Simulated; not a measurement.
# Te6Al4, a composed functional: a self-consistent calculation at fixed positions

Program: an electronic-structure code (development build), plane waves with its own PAW datasets. The cell is a known structure type with other elements put in, at an estimated volume. It was generated, and needn't be a real material.

## Input

Lengths are in Å, energies in eV and positions fractional. Keys for the starting density, mixing and convergence are left out.

```yaml
crystal:
  lattice:
    - [0.0, 7.181971, 0.0]
    - [6.232201, -3.590986, 0.0]
    - [4.034945, 0.0, -6.688816]
  atoms:
    - { symbol: Te, position: [0.75, 0.3334, 0.0] }
    - { symbol: Te, position: [0.5834, 0.3334, 0.5] }
    - { symbol: Te, position: [0.0833, 0.0, 0.0] }
    - { symbol: Te, position: [0.9167, 0.0, 0.5] }
    - { symbol: Te, position: [0.4166, 0.6666, 0.0] }
    - { symbol: Te, position: [0.25, 0.6666, 0.5] }
    - { symbol: Al, position: [0.4583, 0.0832, 0.875] }
    - { symbol: Al, position: [0.6249, 0.0832, 0.375] }
    - { symbol: Al, position: [0.125, 0.4166, 0.875] }
    - { symbol: Al, position: [0.2916, 0.4166, 0.375] }
kpoints:
  mp_grid: { grid: [3, 4, 3], shift: [0.5, 0.0, 0.0] }
magnetization:
  spin_polarized: false
scf:
  occupations: { method: fermi_dirac }
  lower_state_search: "off"
hamiltonian:
  pseudopotentials: { kind: paw }
  xc: { exchange: slater, correlation: pbe }
basis:
  ecutwfc: 420
```

## Result

- Free energy: -42608.1977 eV per cell, -4260.8198 eV per atom (its zero depends on the PAW datasets)
- Energy extrapolated to zero smearing: -42608.1963 eV per cell
- Valence electrons: 108
- k-points at the start of the run: 19
- Spin: not polarised

Electrons near each atom are the smooth valence density's integral over a sphere (radii in Å: Te 1.40, Al 1.40). The spheres may overlap, only waves up to 11 Å⁻¹ are summed, and the values aren't ionic charges.

| Atom | Electrons |
|---|---|
| Te 1 | 14.29 |
| Te 2 | 14.29 |
| Te 3 | 14.17 |
| Te 4 | 14.17 |
| Te 5 | 14.28 |
| Te 6 | 14.28 |
| Al 7 | 2.29 |
| Al 8 | 2.29 |
| Al 9 | 2.29 |
| Al 10 | 2.29 |

Long-wave Fourier components of the smooth valence density, as its integral over the cell times exp(-iG·r), in electrons:

| h k l | d, Å | Re | Im |
|---|---|---|---|
| 1 0 0 | 5.958 | -2.07 | -2.32 |
| 1 -1 0 | 5.958 | -2.07 | 2.32 |
| 0 1 0 | 5.336 | 0.24 | -3.38 |
| 1 0 1 | 5.267 | 1.62 | -0.16 |
| 1 -1 -1 | 5.267 | -1.62 | -0.16 |
| 1 0 -1 | 3.923 | -0.02 | -1.02 |
| 1 -1 1 | 3.923 | 0.02 | -1.02 |
| 0 1 2 | 3.874 | 1.93 | -0.03 |
| 1 1 1 | 3.596 | -0.01 | -34.1 |
| 1 -2 -1 | 3.596 | 0.01 | -34.1 |
| 2 -1 0 | 3.591 | 34.1 | 0.00 |
| 1 0 2 | 3.359 | 0.68 | -0.77 |
| 1 -1 -2 | 3.359 | 0.68 | 0.77 |
| 0 0 2 | 3.344 | 61.5 | 2.84 |

This state isn't known to be the ground state.
